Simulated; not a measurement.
# Cu2Ga2Se4, revPBE: a self-consistent calculation at fixed positions

Program: an electronic-structure code (development build), plane waves with its own PAW datasets. The cell is a known structure type with other elements put in, at an estimated volume. It was generated, and needn't be a real material.

## Input

Lengths are in Å, energies in eV and positions fractional. Keys for the starting density, mixing and convergence are left out.

```yaml
crystal:
  lattice:
    - [0.0, 5.805951, 0.0]
    - [5.805951, 0.0, 0.0]
    - [2.902976, 2.902976, -5.287858]
  atoms:
    - { symbol: Cu, position: [0.0, 0.0, 0.0] }
    - { symbol: Cu, position: [0.75, 0.25, 0.5] }
    - { symbol: Ga, position: [0.5, 0.5, 0.0] }
    - { symbol: Ga, position: [0.25, 0.75, 0.5] }
    - { symbol: Se, position: [0.375, 0.395, 0.75] }
    - { symbol: Se, position: [0.605, 0.125, 0.25] }
    - { symbol: Se, position: [0.875, 0.855, 0.75] }
    - { symbol: Se, position: [0.145, 0.625, 0.25] }
kpoints:
  mp_grid: { grid: [4, 4, 4], shift: [0.0, 0.0, 0.0] }
magnetization:
  spin_polarized: false
scf:
  occupations: { method: methfessel_paxton, width: 0.163 }
  lower_state_search: "off"
hamiltonian:
  pseudopotentials: { kind: paw }
  xc: revpbe
basis:
  ecutwfc: 420
```

## Result

- Free energy: -42728.6482 eV per cell, -5341.0810 eV per atom (its zero depends on the PAW datasets)
- Energy extrapolated to zero smearing: -42728.6494 eV per cell
- Valence electrons: 128
- k-points at the start of the run: 13
- Spin: not polarised

Electrons near each atom are the smooth valence density's integral over a sphere (radii in Å: Cu 1.40, Ga 1.40, Se 1.40). The spheres may overlap, only waves up to 11 Å⁻¹ are summed, and the values aren't ionic charges.

| Atom | Electrons |
|---|---|
| Cu 1 | 18.37 |
| Cu 2 | 18.37 |
| Ga 3 | 12.23 |
| Ga 4 | 12.23 |
| Se 5 | 15.16 |
| Se 6 | 15.16 |
| Se 7 | 15.16 |
| Se 8 | 15.16 |

Long-wave Fourier components of the smooth valence density, as its integral over the cell times exp(-iG·r), in electrons:

| h k l | d, Å | Re | Im |
|---|---|---|---|
| 0 1 0 | 5.089 | 3.60 | -3.60 |
| 1 0 0 | 5.089 | 3.60 | 3.60 |
| 0 1 1 | 5.089 | 3.60 | 3.60 |
| 1 0 1 | 5.089 | 3.60 | -3.60 |
| 1 1 0 | 3.243 | 48.9 | 45.3 |
| 1 -1 1 | 3.243 | 48.9 | 45.3 |
| 1 -1 -1 | 3.243 | 48.9 | -45.3 |
| 1 1 2 | 3.243 | 48.9 | -45.3 |
| 0 1 -1 | 3.013 | 7.56 | 7.56 |
| 1 0 -1 | 3.013 | 7.56 | -7.56 |
| 0 1 2 | 3.013 | 7.56 | -7.56 |
| 1 0 2 | 3.013 | 7.56 | 7.56 |
| 0 2 1 | 2.903 | 4.53 | 0.00 |
| 2 0 1 | 2.903 | 4.53 | 0.00 |

This state isn't known to be the ground state.
